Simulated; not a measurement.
# SeH2, r2SCAN: a self-consistent calculation at fixed positions

Program: an electronic-structure code (development build), plane waves with its own PAW datasets. The system is an isolated atom, molecule or cluster in a periodic box.

## Input

Lengths are in Å, energies in eV and positions fractional. Keys for the starting density, mixing and convergence are left out.

```yaml
crystal:
  lattice:
    - [13.605559, 0.0, 0.0]
    - [0.0, 13.605559, 0.0]
    - [0.0, 0.0, 13.605559]
  atoms:
    - { symbol: Se, position: [0.5, 0.5, 0.5] }
    - { symbol: H, position: [0.593835718, 0.5, 0.565096702] }
    - { symbol: H, position: [0.406164282, 0.5, 0.565096702] }
kpoints:
  mp_grid: { grid: [1, 1, 1], shift: [0.0, 0.0, 0.0] }
magnetization:
  spin_polarized: false
scf:
  occupations: { method: fermi_dirac }
  lower_state_search: "off"
hamiltonian:
  pseudopotentials: { kind: paw }
  xc: r2scan
basis:
  ecutwfc: 500
```

## Result

- Free energy: -5509.4420 eV per cell, -1836.4807 eV per atom (its zero depends on the PAW datasets)
- Energy extrapolated to zero smearing: -5509.4420 eV per cell
- Valence electrons: 18
- k-points at the start of the run: 1
- Spin: not polarised

Electrons near each atom are the smooth valence density's integral over a sphere (radii in Å: Se 1.40, H 0.66). The spheres may overlap, only waves up to 11 Å⁻¹ are summed, and the values aren't ionic charges.

| Atom | Electrons |
|---|---|
| Se 1 | 15.13 |
| H 2 | 0.63 |
| H 3 | 0.63 |

Long-wave Fourier components of the smooth valence density, as its integral over the cell times exp(-iG·r), in electrons:

| h k l | d, Å | Re | Im |
|---|---|---|---|
| 0 0 1 | 13.606 | -17.4 | 0.72 |
| 0 1 0 | 13.606 | -17.5 | 0.00 |
| 1 0 0 | 13.606 | -17.3 | 0.00 |
| 0 1 1 | 9.621 | 17.0 | -0.70 |
| 0 1 -1 | 9.621 | 17.0 | 0.70 |
| 1 0 1 | 9.621 | 16.8 | -0.59 |
| 1 0 -1 | 9.621 | 16.8 | 0.59 |
| 1 1 0 | 9.621 | 16.9 | 0.00 |
| 1 -1 0 | 9.621 | 16.9 | 0.00 |
| 1 1 1 | 7.855 | -16.4 | 0.57 |
| 1 1 -1 | 7.855 | -16.4 | -0.57 |
| 1 -1 1 | 7.855 | -16.4 | 0.57 |
| 1 -1 -1 | 7.855 | -16.4 | -0.57 |
| 0 0 2 | 6.803 | 15.9 | -1.23 |

This state isn't known to be the ground state.
